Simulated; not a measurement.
# LuS2RbSe, a composed functional: a self-consistent calculation at fixed positions

Program: an electronic-structure code (development build), plane waves with its own PAW datasets. The cell is a crystal's, with a point defect. It was generated, and needn't be a real material.

## Input

Lengths are in Å, energies in eV and positions fractional. Keys for the starting density, mixing and convergence are left out.

```yaml
crystal:
  lattice:
    - [2.259432, 3.721823, 0.024007]
    - [-2.152158, 3.659888, -0.034055]
    - [0.074994, -2.471636, 8.420888]
  atoms:
    - { symbol: Lu, position: [0.485777, 0.451959, 0.510855] }
    - { symbol: S, position: [0.244465, 0.212063, 0.693957] }
    - { symbol: S, position: [0.706625, 0.850161, 0.335482] }
    - { symbol: Rb, position: [0.980059, 0.981896, 0.030595] }
    - { symbol: Se, position: [0.202927, 0.102992, 0.360699] }
kpoints:
  mp_grid: { grid: [5, 5, 2], shift: [0.5, 0.0, 0.0] }
magnetization:
  spin_polarized: false
scf:
  occupations: { method: fermi_dirac }
  lower_state_search: "off"
hamiltonian:
  pseudopotentials: { kind: paw }
  xc:
    exchange: { pbe: { weight: 1.0, kappa: 0.711, mu: 0.279 } }
    correlation: lyp
basis:
  ecutwfc: 420
```

## Result

- Free energy: -25417.8177 eV per cell, -5083.5635 eV per atom (its zero depends on the PAW datasets)
- Energy extrapolated to zero smearing: -25417.8132 eV per cell
- Valence electrons: 62
- k-points at the start of the run: 26
- Spin: not polarised

Electrons near each atom are the smooth valence density's integral over a sphere (radii in Å: Lu 1.40, S 1.32, Rb 1.40, Se 1.40). The spheres may overlap, only waves up to 11 Å⁻¹ are summed, and the values aren't ionic charges.

| Atom | Electrons |
|---|---|
| Lu 1 | 23.10 |
| S 2 | 5.28 |
| S 3 | 5.85 |
| Rb 4 | 7.48 |
| Se 5 | 15.87 |

Long-wave Fourier components of the smooth valence density, as its integral over the cell times exp(-iG·r), in electrons:

| h k l | d, Å | Re | Im |
|---|---|---|---|
| 0 0 1 | 8.415 | -30.1 | -10.9 |
| 0 0 2 | 4.208 | 17.7 | 8.78 |
| 1 0 0 | 3.802 | -11.1 | -13.2 |
| 0 1 0 | 3.685 | -0.17 | -13.2 |
| 1 1 -1 | 3.653 | 0.18 | -2.08 |
| 1 0 -1 | 3.647 | 24.5 | 13.5 |
| 0 1 -1 | 3.608 | 15.0 | 21.3 |
| 1 1 0 | 3.538 | 11.4 | -2.62 |
| 1 0 1 | 3.308 | 18.1 | 4.95 |
| 1 1 -2 | 3.190 | 14.3 | 18.1 |
| 0 1 1 | 3.183 | 14.3 | 0.13 |
| 0 1 -2 | 3.039 | -17.8 | -12.8 |
| 1 0 -2 | 3.022 | -19.9 | -1.54 |
| 1 1 1 | 2.974 | -13.9 | 3.62 |

This state isn't known to be the ground state.
